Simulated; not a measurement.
# Ba2O6NH3, PBE: a self-consistent calculation at fixed positions

Program: an electronic-structure code (development build), plane waves with its own PAW datasets. The cell is strained, with displaced atoms. It was generated, and needn't be a real material.

## Input

Lengths are in Å, energies in eV and positions fractional. Keys for the starting density, mixing and convergence are left out.

```yaml
crystal:
  lattice:
    - [3.515981, 6.00867, -0.070165]
    - [-3.362105, 5.91983, -0.114026]
    - [0.024149, -0.05855, 3.897992]
  atoms:
    - { symbol: Ba, position: [0.319107, 0.339193, 0.000697] }
    - { symbol: Ba, position: [0.668653, 0.660104, 0.008265] }
    - { symbol: O, position: [0.175802, 0.002172, 0.987212] }
    - { symbol: O, position: [0.001009, 0.816051, 0.012283] }
    - { symbol: O, position: [0.82037, 0.181193, 0.016179] }
    - { symbol: "N", position: [0.001023, 0.005862, 0.998522] }
    - { symbol: O, position: [0.444138, 0.546828, 0.506401] }
    - { symbol: O, position: [0.56449, 0.995102, 0.499759] }
    - { symbol: O, position: [0.004077, 0.445768, 0.483748] }
    - { symbol: H, position: [0.310387, 0.69524, 0.499073] }
    - { symbol: H, position: [0.697983, 0.997524, 0.506741] }
    - { symbol: H, position: [0.99781, 0.306784, 0.499833] }
kpoints:
  mp_grid: { grid: [3, 3, 5], shift: [0.0, 0.0, 0.0] }
magnetization:
  spin_polarized: false
scf:
  occupations: { method: fermi_dirac }
  lower_state_search: "off"
hamiltonian:
  pseudopotentials: { kind: paw }
  xc: pbe
basis:
  ecutwfc: 420
```

## Result

- Free energy: -15738.8551 eV per cell, -1311.5713 eV per atom (its zero depends on the PAW datasets)
- Energy extrapolated to zero smearing: -15738.8551 eV per cell
- Valence electrons: 64
- k-points at the start of the run: 23
- Spin: not polarised

Electrons near each atom are the smooth valence density's integral over a sphere (radii in Å: Ba 1.40, O 0.95, N 1.02, H 0.66). The spheres may overlap, only waves up to 11 Å⁻¹ are summed, and the values aren't ionic charges.

| Atom | Electrons |
|---|---|
| Ba 1 | 7.37 |
| Ba 2 | 7.37 |
| O 3 | 6.09 |
| O 4 | 5.91 |
| O 5 | 6.04 |
| N 6 | 6.89 |
| O 7 | 5.80 |
| O 8 | 5.84 |
| O 9 | 5.81 |
| H 10 | 1.05 |
| H 11 | 1.15 |
| H 12 | 1.06 |

Long-wave Fourier components of the smooth valence density, as its integral over the cell times exp(-iG·r), in electrons:

| h k l | d, Å | Re | Im |
|---|---|---|---|
| 1 0 0 | 6.025 | 3.31 | -0.07 |
| 1 1 0 | 5.961 | 2.21 | 0.23 |
| 0 1 0 | 5.890 | 1.67 | -0.24 |
| 0 0 1 | 3.896 | 11.2 | -1.05 |
| 2 1 0 | 3.480 | 6.46 | -3.00 |
| 1 -1 0 | 3.438 | 6.84 | 3.83 |
| 1 2 0 | 3.402 | 6.01 | 2.41 |
| 1 1 -1 | 3.308 | 11.5 | -1.15 |
| 0 1 -1 | 3.290 | 11.7 | -0.58 |
| 1 0 -1 | 3.278 | 11.3 | 0.63 |
| 1 0 1 | 3.266 | 13.2 | -1.24 |
| 1 1 1 | 3.216 | 12.0 | -0.47 |
| 0 1 1 | 3.211 | 11.3 | 0.35 |
| 2 0 0 | 3.012 | 8.68 | -1.09 |

This state isn't known to be the ground state.
